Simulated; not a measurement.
# P2Pb4, r2SCAN: a self-consistent calculation at fixed positions

Program: an electronic-structure code (development build), plane waves with its own PAW datasets. The cell is a known structure type with other elements put in, then strained and with its atoms displaced. It was generated, and needn't be a real material.

## Input

Lengths are in Å, energies in eV and positions fractional. Keys for the starting density, mixing and convergence are left out.

```yaml
crystal:
  lattice:
    - [-0.045993, 4.100615, 0.023367]
    - [6.513276, -2.123186, -0.133075]
    - [1.167585, -0.04325, -5.547632]
  atoms:
    - { symbol: P, position: [0.181739, 0.493512, 0.630101] }
    - { symbol: P, position: [0.788124, 0.535306, 0.33017] }
    - { symbol: Pb, position: [0.403616, 0.848931, 0.304056] }
    - { symbol: Pb, position: [0.564643, 0.123503, 0.725881] }
    - { symbol: Pb, position: [0.171757, 0.357929, 0.165296] }
    - { symbol: Pb, position: [0.775261, 0.642758, 0.804128] }
kpoints:
  mp_grid: { grid: [5, 3, 3], shift: [0.5, 0.5, 0.0] }
magnetization:
  spin_polarized: false
scf:
  occupations: { method: fermi_dirac }
  lower_state_search: "off"
hamiltonian:
  pseudopotentials: { kind: paw }
  xc: r2scan
basis:
  ecutwfc: 500
```

## Result

- Free energy: -49198.4826 eV per cell, -8199.7471 eV per atom (its zero depends on the PAW datasets)
- Energy extrapolated to zero smearing: -49198.4269 eV per cell
- Valence electrons: 66
- k-points at the start of the run: 23
- Spin: not polarised

Electrons near each atom are the smooth valence density's integral over a sphere (radii in Å: P 1.39, Pb 1.40). The spheres may overlap, only waves up to 11 Å⁻¹ are summed, and the values aren't ionic charges.

| Atom | Electrons |
|---|---|
| P 1 | 4.81 |
| P 2 | 4.73 |
| Pb 3 | 12.07 |
| Pb 4 | 11.95 |
| Pb 5 | 12.13 |
| Pb 6 | 12.20 |

Long-wave Fourier components of the smooth valence density, as its integral over the cell times exp(-iG·r), in electrons:

| h k l | d, Å | Re | Im |
|---|---|---|---|
| 0 1 0 | 6.325 | -7.32 | 2.09 |
| 0 0 1 | 5.525 | -0.28 | 0.89 |
| 0 1 1 | 4.717 | -3.62 | -1.85 |
| 1 -1 0 | 3.923 | -8.67 | 1.27 |
| 1 0 0 | 3.878 | -8.56 | -0.45 |
| 0 1 -1 | 3.764 | -5.54 | -4.24 |
| 1 -1 -1 | 3.326 | -6.57 | -0.65 |
| 1 0 1 | 3.265 | -13.1 | -2.48 |
| 0 2 0 | 3.163 | -2.06 | -1.09 |
| 1 0 -1 | 3.090 | 21.9 | 3.20 |
| 1 -1 1 | 3.084 | 21.0 | 2.52 |
| 0 2 1 | 3.056 | 24.2 | 2.44 |
| 1 -2 0 | 2.969 | -19.4 | -2.05 |
| 1 1 0 | 2.911 | -17.8 | -2.77 |

This state isn't known to be the ground state.
